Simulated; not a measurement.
# Ir3Ce, r2SCAN with spin-orbit coupling: a self-consistent calculation at fixed positions

Program: an electronic-structure code (development build), plane waves with its own PAW datasets. The cell is a known structure type with other elements put in, at an estimated volume. It was generated, and needn't be a real material.

## Input

Lengths are in Å, energies in eV and positions fractional. Keys for the starting density, mixing and convergence are left out.

```yaml
crystal:
  lattice:
    - [4.022568, 0.0, 0.0]
    - [0.0, 4.022568, 0.0]
    - [0.0, 0.0, 4.022568]
  atoms:
    - { symbol: Ir, position: [0.0, 0.5, 0.5] }
    - { symbol: Ir, position: [0.5, 0.0, 0.5] }
    - { symbol: Ir, position: [0.5, 0.5, 0.0] }
    - { symbol: Ce, position: [0.0, 0.0, 0.0] }
kpoints:
  mp_grid: { grid: [5, 5, 5], shift: [0.0, 0.0, 0.0] }
magnetization:
  noncollinear: true
  spin_orbit: true
scf:
  occupations: { method: fermi_dirac }
hamiltonian:
  pseudopotentials: { kind: paw_fr }
  xc: r2scan
basis:
  ecutwfc: 500
```

## Result

- Free energy: -42349.0754 eV per cell, -10587.2689 eV per atom (its zero depends on the PAW datasets)
- Energy extrapolated to zero smearing: -42349.0352 eV per cell
- Valence electrons: 63
- k-points at the start of the run: 10
- Spin: spinor wavefunctions, with every site's spin moment under 0.01 μB

Electrons near each atom are the smooth valence density's integral over a sphere (radii in Å: Ir 1.40, Ce 1.40). The spheres may overlap, only waves up to 11 Å⁻¹ are summed, and the values aren't ionic charges.

| Atom | Electrons |
|---|---|
| Ir 1 | 16.13 |
| Ir 2 | 16.13 |
| Ir 3 | 16.13 |
| Ce 4 | 9.82 |

Long-wave Fourier components of the smooth valence density, as the integral over the cell of the density times exp(-iG·r), in electrons:

| h k l | d, Å | Re | Im |
|---|---|---|---|
| 0 0 1 | 4.023 | -5.60 | 0.00 |
| 0 1 0 | 4.023 | -5.60 | 0.00 |
| 1 0 0 | 4.023 | -5.60 | 0.00 |
| 0 1 1 | 2.844 | -5.33 | 0.00 |
| 0 1 -1 | 2.844 | -5.33 | 0.00 |
| 1 0 1 | 2.844 | -5.33 | 0.00 |
| 1 0 -1 | 2.844 | -5.33 | 0.00 |
| 1 1 0 | 2.844 | -5.33 | 0.00 |
| 1 -1 0 | 2.844 | -5.33 | 0.00 |
| 1 1 1 | 2.322 | 24.3 | 0.00 |
| 1 1 -1 | 2.322 | 24.3 | 0.00 |
| 1 -1 1 | 2.322 | 24.3 | 0.00 |
| 1 -1 -1 | 2.322 | 24.3 | 0.00 |
| 0 0 2 | 2.011 | 18.6 | 0.00 |

This state isn't known to be the ground state. An open f shell has many self-consistent states, and a run often ends in a higher one.
